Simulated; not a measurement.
# O8Mo2Cu2, PBE +U: a self-consistent calculation at fixed positions

Program: an electronic-structure code (development build), plane waves with its own PAW datasets. The cell is strained, with displaced atoms. It was generated, and needn't be a real material.

## Input

Lengths are in Å, energies in eV and positions fractional. Keys for the starting density, mixing and convergence are left out.

```yaml
crystal:
  lattice:
    - [4.742417, -0.005258, -0.039104]
    - [-0.22269, 4.849534, -0.105211]
    - [-0.967909, -0.061678, 5.937574]
  atoms:
    - { symbol: O, position: [0.77839, 0.579934, 0.393214], spin: 0.0 }
    - { symbol: O, position: [0.220777, 0.444973, 0.622565], spin: 0.0 }
    - { symbol: Mo, position: [0.048094, 0.261557, 0.34827], spin: -2.0 }
    - { symbol: Mo, position: [0.957189, 0.728068, 0.684972], spin: -2.0 }
    - { symbol: O, position: [0.20827, 0.962824, 0.413159], spin: 0.0 }
    - { symbol: O, position: [0.781122, 0.050326, 0.572415], spin: 0.0 }
    - { symbol: Cu, position: [0.48009, 0.230249, 0.844627], spin: 1.0 }
    - { symbol: Cu, position: [0.500768, 0.75269, 0.1576], spin: 1.0 }
    - { symbol: O, position: [0.23957, 0.428748, 0.143251], spin: 0.0 }
    - { symbol: O, position: [0.737421, 0.571527, 0.85165], spin: 0.0 }
    - { symbol: O, position: [0.709027, 0.088493, 0.106342], spin: 0.0 }
    - { symbol: O, position: [0.261008, 0.903317, 0.883759], spin: 0.0 }
kpoints:
  mp_grid: { grid: [4, 4, 3], shift: [0.0, 0.5, 0.5] }
magnetization:
  spin_polarized: true
scf:
  occupations: { method: fermi_dirac, width: 0.0134 }
hamiltonian:
  pseudopotentials: { kind: paw }
  xc: pbe
  hubbard:
    projectors: all-electron-ortho-atomic
    sites:
      - { species: Cu, l: d, u_eff: 6.74 }
      - { species: Mo, l: d, u_eff: 2.23 }
basis:
  ecutwfc: 420
```

## Result

- Free energy: -27690.8802 eV per cell, -2307.5733 eV per atom (its zero depends on the PAW datasets)
- Energy extrapolated to zero smearing: -27690.8802 eV per cell
- Valence electrons: 114
- k-points at the start of the run: 24
- Spin: collinear
- Total spin moment of the cell: about 0.0 μB

Electrons near each atom are the smooth valence density's integral over a sphere (radii in Å: O 0.95, Mo 1.40, Cu 1.40). The spheres may overlap, only waves up to 11 Å⁻¹ are summed, and the values aren't ionic charges. The spin moments are the program's own, from other spheres that don't overlap.

| Atom | Electrons | Spin moment, μB |
|---|---|---|
| O 1 | 5.76 | 0.03 |
| O 2 | 5.81 | -0.02 |
| Mo 3 | 13.82 | 0.01 |
| Mo 4 | 13.90 | -0.01 |
| O 5 | 5.79 | 0.00 |
| O 6 | 5.66 | 0.01 |
| Cu 7 | 18.92 | -0.67 |
| Cu 8 | 18.84 | 0.67 |
| O 9 | 5.69 | 0.03 |
| O 10 | 5.77 | -0.03 |
| O 11 | 5.65 | 0.00 |
| O 12 | 5.75 | -0.01 |

Long-wave Fourier components of the smooth valence density, as its integral over the cell times exp(-iG·r), in electrons:

| h k l | d, Å | Re | Im |
|---|---|---|---|
| 0 0 1 | 5.927 | 5.29 | 1.33 |
| 0 1 0 | 4.848 | 0.09 | 0.60 |
| 1 0 0 | 4.668 | -10.8 | -2.30 |
| 1 0 -1 | 4.015 | -28.5 | -2.24 |
| 0 1 -1 | 3.814 | -5.86 | 1.42 |
| 0 1 1 | 3.694 | 8.91 | 1.12 |
| 1 -1 0 | 3.453 | 2.47 | -0.10 |
| 1 0 1 | 3.397 | -31.1 | -0.17 |
| 1 1 0 | 3.279 | -11.2 | 0.05 |
| 1 -1 -1 | 3.127 | -43.3 | -1.01 |
| 1 1 -1 | 3.059 | 34.0 | 3.48 |
| 0 0 2 | 2.963 | -13.4 | 2.03 |
| 1 -1 1 | 2.858 | 31.3 | -1.67 |
| 1 0 -2 | 2.720 | 1.33 | 0.03 |

This state isn't known to be the ground state.
